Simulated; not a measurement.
# YbCs2F6Cr, PBEsol +U: a self-consistent calculation at fixed positions

Program: an electronic-structure code (development build), plane waves with its own PAW datasets. The cell is a crystal's, with a point defect. It was generated, and needn't be a real material.

## Input

Lengths are in Å, energies in eV and positions fractional. Keys for the starting density, mixing and convergence are left out.

```yaml
crystal:
  lattice:
    - [-0.004165, 4.530333, 4.52347]
    - [4.521286, 0.007493, 4.511813]
    - [4.527518, 4.524907, 0.001261]
  atoms:
    - { symbol: Yb, position: [0.501338, 0.52157, 0.453794] }
    - { symbol: Cs, position: [0.238662, 0.267284, 0.254931] }
    - { symbol: Cs, position: [0.722183, 0.783031, 0.768368] }
    - { symbol: F, position: [0.719468, 0.228743, 0.223725] }
    - { symbol: F, position: [0.21833, 0.787691, 0.180675] }
    - { symbol: F, position: [0.245444, 0.765036, 0.781006] }
    - { symbol: F, position: [0.737799, 0.226271, 0.809331] }
    - { symbol: F, position: [0.206833, 0.203906, 0.773427] }
    - { symbol: F, position: [0.77355, 0.74588, 0.265642] }
    - { symbol: Cr, position: [0.970527, 0.001839, 0.985166] }
kpoints:
  mp_grid: { grid: [4, 4, 4], shift: [0.0, 0.0, 0.0] }
magnetization:
  spin_polarized: false
scf:
  occupations: { method: tetrahedron }
hamiltonian:
  pseudopotentials: { kind: paw }
  xc: pbesol
  hubbard:
    projectors: all-electron-ortho-atomic
    sites:
      - { species: Cr, l: d, u_eff: 2.39 }
      - { species: Yb, l: f, u_eff: 7.5 }
basis:
  ecutwfc: 420
```

## Result

- Free energy: -33006.6732 eV per cell, -3300.6673 eV per atom (its zero depends on the PAW datasets)
- Valence electrons: 98
- k-points at the start of the run: 36
- Spin: not polarised

Electrons near each atom are the smooth valence density's integral over a sphere (radii in Å: Yb 1.40, Cs 1.40, F 0.96, Cr 1.40). The spheres may overlap, only waves up to 11 Å⁻¹ are summed, and the values aren't ionic charges.

| Atom | Electrons |
|---|---|
| Yb 1 | 22.05 |
| Cs 2 | 6.69 |
| Cs 3 | 6.69 |
| F 4 | 6.68 |
| F 5 | 6.69 |
| F 6 | 6.68 |
| F 7 | 6.72 |
| F 8 | 6.69 |
| F 9 | 6.70 |
| Cr 10 | 13.83 |

Eigenvalues of the Hubbard occupation matrices (for one spin):

- Yb 1 4f: 1.00 1.00 1.00 1.00 1.00 1.00 1.00
- Cr 10 3d: 0.08 0.13 0.15 0.98 0.99

Long-wave Fourier components of the smooth valence density, as its integral over the cell times exp(-iG·r), in electrons:

| h k l | d, Å | Re | Im |
|---|---|---|---|
| 1 0 0 | 5.230 | -7.02 | 2.39 |
| 1 1 1 | 5.224 | 3.10 | 1.57 |
| 0 0 1 | 5.222 | 0.50 | -4.71 |
| 0 1 0 | 5.212 | -2.14 | 2.73 |
| 0 1 1 | 4.527 | 33.4 | 6.67 |
| 1 0 1 | 4.524 | 32.9 | 6.58 |
| 1 1 0 | 4.517 | 33.4 | -0.33 |
| 1 0 -1 | 3.201 | 21.1 | -5.20 |
| 2 1 1 | 3.201 | 22.3 | 4.64 |
| 1 1 2 | 3.200 | 23.6 | 6.83 |
| 1 -1 0 | 3.199 | 22.2 | 1.83 |
| 1 2 1 | 3.194 | 24.4 | -2.15 |
| 0 1 -1 | 3.192 | 23.2 | -10.7 |
| 1 -1 -1 | 2.731 | -8.79 | 3.26 |

This state isn't known to be the ground state.
